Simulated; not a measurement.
# AuClS3Cu3, B3LYP: a self-consistent calculation at fixed positions

Program: an electronic-structure code (development build), plane waves with its own PAW datasets. The cell is a known structure type with other elements put in, at an estimated volume. It was generated, and needn't be a real material.

## Input

Lengths are in Å, energies in eV and positions fractional. Keys for the starting density, mixing and convergence are left out.

```yaml
crystal:
  lattice:
    - [3.598616, 2.077664, 3.389866]
    - [-3.598616, 2.077664, 3.389866]
    - [0.0, -4.155328, 3.389866]
  atoms:
    - { symbol: Au, position: [0.25, 0.25, 0.25] }
    - { symbol: Cl, position: [0.5705, 0.5705, 0.5705] }
    - { symbol: S, position: [0.97437, 0.46562, 0.97437] }
    - { symbol: S, position: [0.97437, 0.97437, 0.46562] }
    - { symbol: S, position: [0.46562, 0.97437, 0.97437] }
    - { symbol: Cu, position: [0.76984, 0.19811, 0.76984] }
    - { symbol: Cu, position: [0.76984, 0.76984, 0.19811] }
    - { symbol: Cu, position: [0.19811, 0.76984, 0.76984] }
kpoints:
  mp_grid: { grid: [2, 2, 2], shift: [0, 0, 0] }
magnetization:
  spin_polarized: false
scf:
  occupations: { method: fermi_dirac, width: 0.0114 }
hamiltonian:
  pseudopotentials: { kind: paw }
  xc: b3lyp
basis:
  ecutwfc: 420
```

## Result

The hybrid ran on the mesh above. Its free energy and density were then corrected to a 4×4×4 mesh, by adding the change that a BLYP run showed between the two meshes.

- Free energy: -36866.1511 eV per cell, -4608.2689 eV per atom (its zero depends on the PAW datasets)
- Valence electrons: 101
- k-points at the start of the run: 4
- Spin: not polarised

Electrons near each atom are the smooth valence density's integral over a sphere (radii in Å: Au 1.40, Cl 1.28, S 1.32, Cu 1.40). The spheres may overlap, only waves up to 11 Å⁻¹ are summed, and the values aren't ionic charges.

| Atom | Electrons |
|---|---|
| Au 1 | 17.94 |
| Cl 2 | 6.31 |
| S 3 | 5.46 |
| S 4 | 5.46 |
| S 5 | 5.46 |
| Cu 6 | 18.74 |
| Cu 7 | 18.74 |
| Cu 8 | 18.74 |

Long-wave Fourier components of the smooth valence density, as its integral over the cell times exp(-iG·r), in electrons:

| h k l | d, Å | Re | Im |
|---|---|---|---|
| 0 0 1 | 5.314 | 9.31 | 4.79 |
| 0 1 0 | 5.314 | 9.31 | 4.79 |
| 1 0 0 | 5.314 | 9.31 | 4.79 |
| 0 1 1 | 3.940 | 1.50 | 5.21 |
| 1 0 1 | 3.940 | 1.50 | 5.21 |
| 1 1 0 | 3.940 | 1.50 | 5.21 |
| 0 1 -1 | 3.599 | 1.79 | 0.00 |
| 1 0 -1 | 3.599 | 1.79 | 0.00 |
| 1 -1 0 | 3.599 | 1.79 | 0.00 |
| 1 1 1 | 3.390 | -12.7 | 57.8 |
| 1 1 -1 | 2.980 | -9.31 | -51.2 |
| 1 -1 1 | 2.980 | -9.31 | -51.2 |
| 1 -1 -1 | 2.980 | -9.31 | 51.2 |
| 0 0 2 | 2.657 | -40.4 | -1.74 |

This state isn't known to be the ground state.
